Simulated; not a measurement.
# Na5Zn5P5, PBE: a self-consistent calculation at fixed positions

Program: an electronic-structure code (development build), plane waves with its own PAW datasets. The cell is a slab in vacuum. It was generated, and needn't be a real material.

## Input

Lengths are in Å, energies in eV and positions fractional. Keys for the starting density, mixing and convergence are left out.

```yaml
crystal:
  lattice:
    - [4.353126, 0.0, 0.0]
    - [2.177616, -3.776455, 0.0]
    - [0.0, 0.0, 34.23409041]
  atoms:
    - { symbol: Na, position: [0.82095, 0.879995, 0.26719143] }
    - { symbol: Na, position: [0.28233, 0.130796, 0.37905476] }
    - { symbol: Na, position: [0.500902, 0.546293, 0.46880294] }
    - { symbol: Na, position: [0.845007, 0.790337, 0.57434863] }
    - { symbol: Na, position: [0.143197, 0.134376, 0.68456508] }
    - { symbol: Zn, position: [0.563484, 0.454864, 0.32757251] }
    - { symbol: Zn, position: [0.787368, 0.820153, 0.42789821] }
    - { symbol: Zn, position: [0.168042, 0.106404, 0.53144117] }
    - { symbol: Zn, position: [0.540289, 0.565442, 0.62905072] }
    - { symbol: Zn, position: [0.817433, 0.866748, 0.73280857] }
    - { symbol: P, position: [0.142469, 0.114195, 0.28560797] }
    - { symbol: P, position: [0.525929, 0.441422, 0.3978727] }
    - { symbol: P, position: [0.781229, 0.831746, 0.50749005] }
    - { symbol: P, position: [0.202069, 0.18287, 0.60771862] }
    - { symbol: P, position: [0.471907, 0.505908, 0.71003588] }
kpoints:
  mp_grid: { grid: [5, 5, 1], shift: [0.0, 0.0, 0.0] }
magnetization:
  spin_polarized: false
scf:
  occupations: { method: fermi_dirac }
hamiltonian:
  pseudopotentials: { kind: paw }
  xc: pbe
basis:
  ecutwfc: 420
```

## Result

- Free energy: -27804.9971 eV per cell, -1853.6665 eV per atom (its zero depends on the PAW datasets)
- Energy extrapolated to zero smearing: -27804.9614 eV per cell
- Valence electrons: 130
- k-points at the start of the run: 13
- Spin: not polarised

Electrons near each atom are the smooth valence density's integral over a sphere (radii in Å: Na 1.40, Zn 1.40, P 1.39). The spheres may overlap, only waves up to 11 Å⁻¹ are summed, and the values aren't ionic charges.

| Atom | Electrons |
|---|---|
| Na 1 | 8.57 |
| Na 2 | 8.68 |
| Na 3 | 8.58 |
| Na 4 | 8.64 |
| Na 5 | 8.53 |
| Zn 6 | 11.07 |
| Zn 7 | 11.13 |
| Zn 8 | 11.15 |
| Zn 9 | 11.13 |
| Zn 10 | 11.01 |
| P 11 | 4.32 |
| P 12 | 4.59 |
| P 13 | 4.48 |
| P 14 | 4.48 |
| P 15 | 4.38 |

Long-wave Fourier components of the smooth valence density, as its integral over the cell times exp(-iG·r), in electrons:

| h k l | d, Å | Re | Im |
|---|---|---|---|
| 0 0 1 | 34.234 | -80.6 | 2.84 |
| 0 0 2 | 17.117 | -2.78 | -0.05 |
| 0 0 3 | 11.411 | 25.2 | -3.75 |
| 0 0 4 | 8.559 | 4.09 | 1.87 |
| 0 0 5 | 6.847 | -12.8 | 2.75 |
| 0 0 6 | 5.706 | -10.7 | -2.97 |
| 0 0 7 | 4.891 | 17.8 | -0.17 |
| 0 0 8 | 4.279 | 2.82 | -0.72 |
| 0 0 9 | 3.804 | -12.0 | 7.08 |
| 0 1 0 | 3.776 | 9.09 | 11.2 |
| 1 1 0 | 3.772 | -2.10 | -4.26 |
| 1 0 0 | 3.771 | -6.41 | 13.1 |
| 0 1 1 | 3.754 | -6.77 | -2.89 |
| 0 1 -1 | 3.754 | 2.44 | -9.32 |

This state isn't known to be the ground state.
